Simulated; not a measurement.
# O6WBa2Pt, PBE: a self-consistent calculation at fixed positions

Program: an electronic-structure code (development build), plane waves with its own PAW datasets. The cell is a known structure type with other elements put in, then strained and with its atoms displaced. It was generated, and needn't be a real material.

## Input

Lengths are in Å, energies in eV and positions fractional. Keys for the starting density, mixing and convergence are left out.

```yaml
crystal:
  lattice:
    - [-0.104434, 4.112634, 4.087437]
    - [4.199391, -0.244564, 4.227567]
    - [3.976277, 4.02965, -0.02145]
  atoms:
    - { symbol: O, position: [0.772408, 0.225154, 0.228465] }
    - { symbol: O, position: [0.244955, 0.756095, 0.237045] }
    - { symbol: O, position: [0.222506, 0.772894, 0.791632] }
    - { symbol: O, position: [0.761226, 0.229102, 0.767795] }
    - { symbol: O, position: [0.198295, 0.226398, 0.785128] }
    - { symbol: O, position: [0.750552, 0.766777, 0.231026] }
    - { symbol: W, position: [0.987066, 0.020701, 0.004698] }
    - { symbol: Ba, position: [0.249726, 0.254733, 0.247689] }
    - { symbol: Ba, position: [0.760747, 0.736215, 0.733311] }
    - { symbol: Pt, position: [0.508091, 0.510154, 0.492148] }
kpoints:
  mp_grid: { grid: [4, 4, 4], shift: [0.0, 0.5, 0.5] }
magnetization:
  spin_polarized: false
scf:
  occupations: { method: fermi_dirac }
  lower_state_search: "off"
hamiltonian:
  pseudopotentials: { kind: paw }
  xc: pbe
basis:
  ecutwfc: 420
```

## Result

- Free energy: -38215.6770 eV per cell, -3821.5677 eV per atom (its zero depends on the PAW datasets)
- Energy extrapolated to zero smearing: -38215.6126 eV per cell
- Valence electrons: 88
- k-points at the start of the run: 32
- Spin: not polarised

Electrons near each atom are the smooth valence density's integral over a sphere (radii in Å: O 0.95, W 1.40, Ba 1.40, Pt 1.40). The spheres may overlap, only waves up to 11 Å⁻¹ are summed, and the values aren't ionic charges.

| Atom | Electrons |
|---|---|
| O 1 | 5.82 |
| O 2 | 5.65 |
| O 3 | 5.69 |
| O 4 | 5.71 |
| O 5 | 5.84 |
| O 6 | 5.69 |
| W 7 | 13.96 |
| Ba 8 | 7.36 |
| Ba 9 | 7.37 |
| Pt 10 | 16.83 |

Long-wave Fourier components of the smooth valence density, as its integral over the cell times exp(-iG·r), in electrons:

| h k l | d, Å | Re | Im |
|---|---|---|---|
| 0 1 0 | 5.045 | -1.02 | -0.22 |
| 1 0 0 | 4.825 | 0.27 | 1.83 |
| 0 0 1 | 4.697 | 0.31 | -1.27 |
| 1 1 1 | 4.667 | 0.71 | 0.37 |
| 1 0 1 | 4.181 | 22.6 | 1.19 |
| 1 1 0 | 4.165 | 23.1 | -3.24 |
| 0 1 1 | 4.129 | 23.2 | -2.06 |
| 1 -1 0 | 3.059 | 16.5 | 3.01 |
| 0 1 -1 | 3.007 | 16.3 | -2.71 |
| 1 2 1 | 2.972 | 16.1 | -2.78 |
| 2 1 1 | 2.898 | 15.6 | -3.65 |
| 1 0 -1 | 2.894 | 16.0 | -3.31 |
| 1 1 2 | 2.830 | 15.0 | 1.37 |
| 1 -1 1 | 2.608 | -3.20 | 0.80 |

This state isn't known to be the ground state.
